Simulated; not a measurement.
# C2H6, a composed functional: a self-consistent calculation at fixed positions

Program: an electronic-structure code (development build), plane waves with its own PAW datasets. The system is an isolated atom, molecule or cluster in a periodic box.

## Input

Lengths are in Å, energies in eV and positions fractional. Keys for the starting density, mixing and convergence are left out.

```yaml
crystal:
  lattice:
    - [12.768716, 0.0, 0.0]
    - [0.0, 12.699219, 0.0]
    - [0.0, 0.0, 11.903805]
  atoms:
    - { symbol: C, position: [0.53013521, 0.431945359, 0.493847077] }
    - { symbol: C, position: [0.469432654, 0.530865334, 0.496139945] }
    - { symbol: H, position: [0.604964151, 0.45475737, 0.50411513] }
    - { symbol: H, position: [0.516216966, 0.409521817, 0.423738501] }
    - { symbol: H, position: [0.497777291, 0.397197698, 0.56838961] }
    - { symbol: H, position: [0.460066455, 0.567140377, 0.576261499] }
    - { symbol: H, position: [0.50896067, 0.602802302, 0.444035305] }
    - { symbol: H, position: [0.395035849, 0.529990789, 0.458284557] }
kpoints:
  mp_grid: { grid: [1, 1, 1], shift: [0, 0, 0] }
magnetization:
  spin_polarized: false
scf:
  occupations: { method: fermi_dirac }
hamiltonian:
  pseudopotentials: { kind: paw }
  xc:
    exchange: pbe
    correlation: pbe
    exx: { coeff: 0.435, omega: 0.16 }
basis:
  ecutwfc: 420
```

## Result

- Free energy: -597.7611 eV per cell, -74.7201 eV per atom (its zero depends on the PAW datasets)
- Valence electrons: 14
- k-points at the start of the run: 1
- Spin: not polarised

Electrons near each atom are the smooth valence density's integral over a sphere (radii in Å: C 1.06, H 0.66). The spheres may overlap, only waves up to 11 Å⁻¹ are summed, and the values aren't ionic charges.

| Atom | Electrons |
|---|---|
| C 1 | 5.05 |
| C 2 | 4.67 |
| H 3 | 1.00 |
| H 4 | 1.17 |
| H 5 | 0.90 |
| H 6 | 0.92 |
| H 7 | 0.76 |
| H 8 | 0.94 |

Long-wave Fourier components of the smooth valence density, as its integral over the cell times exp(-iG·r), in electrons:

| h k l | d, Å | Re | Im |
|---|---|---|---|
| 1 0 0 | 12.769 | -13.1 | -0.10 |
| 0 1 0 | 12.699 | -12.5 | -1.07 |
| 0 0 1 | 11.904 | -13.2 | -0.40 |
| 1 1 0 | 9.004 | 12.5 | 1.20 |
| 1 -1 0 | 9.004 | 10.8 | -0.85 |
| 1 0 1 | 8.707 | 12.3 | 0.43 |
| 1 0 -1 | 8.707 | 12.3 | -0.29 |
| 0 1 1 | 8.685 | 11.8 | 1.38 |
| 0 1 -1 | 8.685 | 11.8 | 0.67 |
| 1 1 1 | 7.181 | -11.8 | -1.44 |
| 1 1 -1 | 7.181 | -11.7 | -0.79 |
| 1 -1 1 | 7.181 | -10.2 | 0.53 |
| 1 -1 -1 | 7.181 | -10.2 | 1.14 |
| 2 0 0 | 6.384 | 10.6 | 0.17 |

This state isn't known to be the ground state.
